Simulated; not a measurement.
# Fe6Ge6Mg, PBE: a self-consistent calculation at fixed positions

Program: an electronic-structure code (development build), plane waves with its own PAW datasets. The cell is strained, with displaced atoms. It was generated, and needn't be a real material.

## Input

Lengths are in Å, energies in eV and positions fractional. Keys for the starting density, mixing and convergence are left out.

```yaml
crystal:
  lattice:
    - [2.572744, 4.503944, -0.033597]
    - [-2.455465, 4.436233, 0.037767]
    - [-0.113305, 0.003823, 8.057853]
  atoms:
    - { symbol: Fe, position: [0.517818, 0.489474, 0.242447] }
    - { symbol: Fe, position: [0.512545, 0.972133, 0.251409] }
    - { symbol: Fe, position: [0.010771, 0.519253, 0.246901] }
    - { symbol: Fe, position: [0.99832, 0.513271, 0.738851] }
    - { symbol: Fe, position: [0.504959, 0.996245, 0.754401] }
    - { symbol: Fe, position: [0.516899, 0.459831, 0.733817] }
    - { symbol: Ge, position: [0.35576, 0.298311, 0.000787] }
    - { symbol: Ge, position: [0.680641, 0.637243, 0.00051] }
    - { symbol: Mg, position: [0.003334, 0.995448, 0.00402] }
    - { symbol: Ge, position: [0.017275, 0.989786, 0.337421] }
    - { symbol: Ge, position: [0.996748, 0.990406, 0.674277] }
    - { symbol: Ge, position: [0.328807, 0.335097, 0.500556] }
    - { symbol: Ge, position: [0.650615, 0.670547, 0.501973] }
kpoints:
  mp_grid: { grid: [4, 4, 3], shift: [0.5, 0.0, 0.0] }
magnetization:
  spin_polarized: false
scf:
  occupations: { method: fermi_dirac }
  lower_state_search: "off"
hamiltonian:
  pseudopotentials: { kind: paw }
  xc: pbe
basis:
  ecutwfc: 420
```

## Result

- Free energy: -54576.8587 eV per cell, -4198.2199 eV per atom (its zero depends on the PAW datasets)
- Energy extrapolated to zero smearing: -54576.5165 eV per cell
- Valence electrons: 190
- k-points at the start of the run: 24
- Spin: not polarised

Electrons near each atom are the smooth valence density's integral over a sphere (radii in Å: Fe 1.40, Ge 1.40, Mg 1.40). The spheres may overlap, only waves up to 11 Å⁻¹ are summed, and the values aren't ionic charges.

| Atom | Electrons |
|---|---|
| Fe 1 | 16.05 |
| Fe 2 | 16.09 |
| Fe 3 | 16.02 |
| Fe 4 | 16.05 |
| Fe 5 | 16.10 |
| Fe 6 | 16.11 |
| Ge 7 | 13.19 |
| Ge 8 | 13.21 |
| Mg 9 | 8.97 |
| Ge 10 | 13.02 |
| Ge 11 | 13.08 |
| Ge 12 | 13.20 |
| Ge 13 | 13.20 |

Long-wave Fourier components of the smooth valence density, as the integral over the cell of the density times exp(-iG·r), in electrons:

| h k l | d, Å | Re | Im |
|---|---|---|---|
| 0 0 1 | 8.055 | -4.85 | 0.24 |
| 1 1 0 | 4.469 | -18.0 | 2.68 |
| 1 0 0 | 4.431 | -20.0 | 3.10 |
| 0 1 0 | 4.332 | -17.8 | 0.79 |
| 0 0 2 | 4.028 | -37.6 | -5.44 |
| 1 0 -1 | 3.923 | -1.29 | 2.11 |
| 1 1 1 | 3.910 | -7.03 | -1.05 |
| 1 1 -1 | 3.905 | -0.13 | -0.53 |
| 0 1 1 | 3.856 | 3.80 | -1.78 |
| 1 0 1 | 3.843 | -4.49 | 2.51 |
| 0 1 -1 | 3.776 | -5.59 | -3.25 |
| 1 0 -2 | 3.017 | -2.10 | -3.47 |
| 1 1 2 | 2.994 | 2.81 | -6.17 |
| 1 1 -2 | 2.990 | 0.01 | -2.94 |

This state isn't known to be the ground state. Spin polarisation was switched off, and a magnetic state may lie much lower.
